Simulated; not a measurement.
# KCBr2Cl8, a composed functional: a self-consistent calculation at fixed positions

Program: an electronic-structure code (development build), plane waves with its own PAW datasets. The cell is a crystal's, with a point defect. It was generated, and needn't be a real material.

## Input

Lengths are in Å, energies in eV and positions fractional. Keys for the starting density, mixing and convergence are left out.

```yaml
crystal:
  lattice:
    - [5.477194, -0.114915, -0.003592]
    - [-0.187158, 8.051044, -0.013684]
    - [-0.352332, 0.002949, 9.117507]
  atoms:
    - { symbol: K, position: [0.556135, 0.087848, 0.621865] }
    - { symbol: C, position: [0.591154, 0.927225, 0.152264] }
    - { symbol: Br, position: [0.458466, 0.718135, 0.76913] }
    - { symbol: Br, position: [0.450148, 0.259772, 0.287892] }
    - { symbol: Cl, position: [0.111629, 0.481923, 0.125915] }
    - { symbol: Cl, position: [0.151897, 0.903616, 0.850236] }
    - { symbol: Cl, position: [0.824068, 0.591925, 0.012386] }
    - { symbol: Cl, position: [0.095073, 0.523128, 0.626886] }
    - { symbol: Cl, position: [0.81709, 0.400667, 0.502747] }
    - { symbol: Cl, position: [0.175217, 0.063282, 0.329646] }
    - { symbol: Cl, position: [0.867262, 0.863189, 0.424223] }
    - { symbol: Cl, position: [0.883299, 0.133876, 0.892898] }
kpoints:
  mp_grid: { grid: [4, 3, 2], shift: [0.0, 0.5, 0.5] }
magnetization:
  spin_polarized: false
scf:
  occupations: { method: methfessel_paxton, width: 0.0288 }
  lower_state_search: "off"
hamiltonian:
  pseudopotentials: { kind: paw }
  xc: { exchange: { pbe: 0.8, rpbe: 0.2 }, correlation: vwn5 }
basis:
  ecutwfc: 420
```

## Result

- Free energy: -16249.9052 eV per cell, -1354.1588 eV per atom (its zero depends on the PAW datasets)
- Energy extrapolated to zero smearing: -16249.9038 eV per cell
- Valence electrons: 83
- k-points at the start of the run: 12
- Spin: not polarised

Electrons near each atom are the smooth valence density's integral over a sphere (radii in Å: K 1.40, C 1.06, Br 1.40, Cl 1.28). The spheres may overlap, only waves up to 11 Å⁻¹ are summed, and the values aren't ionic charges.

| Atom | Electrons |
|---|---|
| K 1 | 7.82 |
| C 2 | 2.78 |
| Br 3 | 5.95 |
| Br 4 | 6.07 |
| Cl 5 | 6.14 |
| Cl 6 | 6.06 |
| Cl 7 | 6.13 |
| Cl 8 | 6.18 |
| Cl 9 | 6.22 |
| Cl 10 | 6.20 |
| Cl 11 | 6.07 |
| Cl 12 | 6.08 |

Long-wave Fourier components of the smooth valence density, as its integral over the cell times exp(-iG·r), in electrons:

| h k l | d, Å | Re | Im |
|---|---|---|---|
| 0 0 1 | 9.117 | -4.45 | 3.11 |
| 0 1 0 | 8.045 | 4.85 | -1.47 |
| 0 1 -1 | 6.039 | 4.36 | 5.32 |
| 0 1 1 | 6.026 | -10.6 | 8.00 |
| 1 0 0 | 5.469 | 8.26 | 3.06 |
| 1 0 -1 | 4.773 | 5.83 | -0.79 |
| 1 -1 0 | 4.619 | -9.58 | -3.40 |
| 1 0 1 | 4.611 | 2.61 | -3.29 |
| 0 0 2 | 4.559 | 0.52 | 1.23 |
| 1 1 0 | 4.433 | -7.57 | 2.33 |
| 1 -1 -1 | 4.174 | 9.34 | 16.2 |
| 1 -1 1 | 4.068 | -3.90 | -6.17 |
| 1 1 -1 | 4.039 | -0.54 | -15.7 |
| 0 2 0 | 4.023 | 12.5 | -3.70 |

This state isn't known to be the ground state.
